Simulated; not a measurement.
# YPd2Si2, revPBE: a self-consistent calculation at fixed positions

Program: an electronic-structure code (development build), plane waves with its own PAW datasets. The cell is strained, with displaced atoms. It was generated, and needn't be a real material.

## Input

Lengths are in Å, energies in eV and positions fractional. Keys for the starting density, mixing and convergence are left out.

```yaml
crystal:
  lattice:
    - [0.053419, 4.09565, 0.03939]
    - [4.200921, 0.053419, 0.097787]
    - [2.010513, 2.027544, -4.881422]
  atoms:
    - { symbol: "Y", position: [0.018028, 0.037859, 0.998487] }
    - { symbol: Pd, position: [0.747591, 0.195697, 0.539985] }
    - { symbol: Pd, position: [0.259215, 0.747927, 0.502407] }
    - { symbol: Si, position: [0.382187, 0.348729, 0.268499] }
    - { symbol: Si, position: [0.646135, 0.687503, 0.709335] }
kpoints:
  mp_grid: { grid: [5, 5, 4], shift: [0.5, 0.0, 0.5] }
magnetization:
  spin_polarized: false
scf:
  occupations: { method: fermi_dirac }
  lower_state_search: "off"
hamiltonian:
  pseudopotentials: { kind: paw }
  xc: revpbe
basis:
  ecutwfc: 420
```

## Result

- Free energy: -19089.0828 eV per cell, -3817.8166 eV per atom (its zero depends on the PAW datasets)
- Energy extrapolated to zero smearing: -19089.0414 eV per cell
- Valence electrons: 55
- k-points at the start of the run: 50
- Spin: not polarised

Electrons near each atom are the smooth valence density's integral over a sphere (radii in Å: Y 1.40, Pd 1.40, Si 1.40). The spheres may overlap, only waves up to 11 Å⁻¹ are summed, and the values aren't ionic charges.

| Atom | Electrons |
|---|---|
| Y 1 | 8.82 |
| Pd 2 | 17.88 |
| Pd 3 | 17.79 |
| Si 4 | 3.63 |
| Si 5 | 4.43 |

Long-wave Fourier components of the smooth valence density, as its integral over the cell times exp(-iG·r), in electrons:

| h k l | d, Å | Re | Im |
|---|---|---|---|
| 0 0 1 | 4.945 | -22.8 | 4.03 |
| 0 1 0 | 3.929 | 9.25 | -0.62 |
| 1 0 0 | 3.807 | 3.10 | -0.51 |
| 0 1 1 | 3.800 | 2.35 | -1.45 |
| 1 0 1 | 3.759 | 2.18 | -0.30 |
| 1 1 1 | 2.968 | -16.2 | -2.56 |
| 1 -1 0 | 2.894 | -15.3 | 5.16 |
| 0 1 -1 | 2.653 | 0.10 | -3.19 |
| 1 1 0 | 2.598 | 23.5 | 1.75 |
| 1 0 -1 | 2.591 | 8.48 | -0.36 |
| 1 0 2 | 2.545 | 9.04 | -1.45 |
| 0 1 2 | 2.536 | 3.52 | -0.78 |
| 1 -1 1 | 2.519 | 21.8 | -5.81 |
| 1 1 2 | 2.495 | 23.3 | -3.44 |

This state isn't known to be the ground state.
